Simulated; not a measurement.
# PtAu2S4, Hartree-Fock: a self-consistent calculation at fixed positions

Program: an electronic-structure code (development build), plane waves with its own PAW datasets. The cell is a known structure type with other elements put in, at an estimated volume. It was generated, and needn't be a real material.

## Input

Lengths are in Å, energies in eV and positions fractional. Keys for the starting density, mixing and convergence are left out.

```yaml
crystal:
  lattice:
    - [0.0, 5.655993, 0.0]
    - [5.655993, 0.0, 0.0]
    - [2.827997, 2.827997, -5.230122]
  atoms:
    - { symbol: Pt, position: [0.0, 0.0, 0.0] }
    - { symbol: Au, position: [0.0, 0.5, 0.0] }
    - { symbol: Au, position: [0.5, 0.0, 0.0] }
    - { symbol: S, position: [0.357, 0.357, 0.7622] }
    - { symbol: S, position: [0.643, 0.1192, 0.2378] }
    - { symbol: S, position: [0.8808, 0.8808, 0.7622] }
    - { symbol: S, position: [0.1192, 0.643, 0.2378] }
kpoints:
  mp_grid: { grid: [2, 2, 2], shift: [0, 0, 0] }
magnetization:
  spin_polarized: false
scf:
  occupations: { method: fermi_dirac }
hamiltonian:
  pseudopotentials: { kind: paw }
  xc: hf
basis:
  ecutwfc: 420
```

## Result

The hybrid ran on the mesh above. Its free energy and density were then corrected to a 4×4×4 mesh, by adding the change that a PBE run showed between the two meshes.

- Free energy: -41971.9572 eV per cell, -5995.9939 eV per atom (its zero depends on the PAW datasets)
- Valence electrons: 80
- k-points at the start of the run: 4
- Spin: not polarised

Electrons near each atom are the smooth valence density's integral over a sphere (radii in Å: Pt 1.40, Au 1.40, S 1.32). The spheres may overlap, only waves up to 11 Å⁻¹ are summed, and the values aren't ionic charges.

| Atom | Electrons |
|---|---|
| Pt 1 | 17.34 |
| Au 2 | 18.24 |
| Au 3 | 18.24 |
| S 4 | 5.47 |
| S 5 | 5.47 |
| S 6 | 5.47 |
| S 7 | 5.47 |

Long-wave Fourier components of the smooth valence density, as its integral over the cell times exp(-iG·r), in electrons:

| h k l | d, Å | Re | Im |
|---|---|---|---|
| 0 0 1 | 5.230 | 48.2 | 0.00 |
| 0 1 0 | 4.975 | 15.5 | 0.00 |
| 1 0 0 | 4.975 | 15.5 | 0.00 |
| 0 1 1 | 4.975 | 15.5 | 0.00 |
| 1 0 1 | 4.975 | 15.5 | 0.00 |
| 1 1 1 | 3.999 | -15.4 | 0.00 |
| 1 -1 0 | 3.999 | -15.4 | 0.00 |
| 1 1 0 | 3.177 | -13.3 | 11.1 |
| 1 1 2 | 3.177 | -13.3 | -11.1 |
| 1 -1 1 | 3.177 | -13.3 | 11.1 |
| 1 -1 -1 | 3.177 | -13.3 | -11.1 |
| 0 1 2 | 2.968 | 9.89 | 0.00 |
| 0 1 -1 | 2.968 | 9.89 | 0.00 |
| 1 0 2 | 2.968 | 9.89 | 0.00 |

This state isn't known to be the ground state.
